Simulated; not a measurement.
# AmP, PBE +U with spin-orbit coupling: a self-consistent calculation at fixed positions

Program: an electronic-structure code (development build), plane waves with its own PAW datasets. The cell matches entry 1008974 of the Crystallography Open Database, at 1.007 times its volume per atom.

## Input

Lengths are in Å, energies in eV and positions fractional. Keys for the starting density, mixing and convergence are left out.

```yaml
crystal:
  lattice:
    - [0.0, 2.862499, 2.862499]
    - [2.862499, 0.0, 2.862499]
    - [2.862499, 2.862499, 0.0]
  atoms:
    - { symbol: Am, position: [0.0, 0.0, 0.0] }
    - { symbol: P, position: [0.5, 0.5, 0.5] }
kpoints:
  mp_grid: { grid: [5, 5, 5], shift: [0.0, 0.0, 0.0] }
magnetization:
  noncollinear: true
  spin_orbit: true
scf:
  occupations: { method: fermi_dirac, width: 0.0511 }
hamiltonian:
  pseudopotentials: { kind: paw_fr }
  xc: pbe
  hubbard:
    projectors: all-electron-ortho-atomic
    sites: [{ species: Am, l: f, u_eff: 7.8 }]
basis:
  ecutwfc: 420
```

## Result

- Free energy: -16475.4103 eV per cell, -8237.7051 eV per atom (its zero depends on the PAW datasets)
- Energy extrapolated to zero smearing: -16475.4079 eV per cell
- Valence electrons: 22
- k-points at the start of the run: 10
- Spin: spinor wavefunctions, with every site's spin moment under 0.01 μB

Electrons near each atom are the smooth valence density's integral over a sphere (radii in Å: Am 1.40, P 1.39). The spheres may overlap, only waves up to 11 Å⁻¹ are summed, and the values aren't ionic charges.

| Atom | Electrons |
|---|---|
| Am 1 | 14.24 |
| P 2 | 4.68 |

Eigenvalues of the Hubbard occupation matrices (spin and orbital together):

- Am 1 5f: 0.00 0.00 0.01 0.01 0.01 0.01 0.02 0.02 0.99 0.99 0.99 0.99 1.00 1.00

Long-wave Fourier components of the smooth valence density, as the integral over the cell of the density times exp(-iG·r), in electrons:

| h k l | d, Å | Re | Im |
|---|---|---|---|
| 0 0 1 | 3.305 | 7.19 | 0.00 |
| 0 1 0 | 3.305 | 7.19 | 0.00 |
| 1 0 0 | 3.305 | 7.19 | 0.00 |
| 1 1 1 | 3.305 | 7.19 | 0.00 |
| 0 1 1 | 2.862 | 9.70 | 0.00 |
| 1 0 1 | 2.862 | 9.70 | 0.00 |
| 1 1 0 | 2.862 | 9.70 | 0.00 |
| 0 1 -1 | 2.024 | 5.03 | 0.00 |
| 1 0 -1 | 2.024 | 5.03 | 0.00 |
| 1 1 2 | 2.024 | 5.03 | 0.00 |
| 1 2 1 | 2.024 | 5.03 | 0.00 |
| 1 -1 0 | 2.024 | 5.03 | 0.00 |
| 2 1 1 | 2.024 | 5.03 | 0.00 |
| 0 1 2 | 1.726 | 3.34 | 0.00 |

A later search on this cell and these settings reached a state 783 meV per atom lower, so the state above isn't the ground state. An open f shell has many self-consistent states, and a run often ends in a higher one.
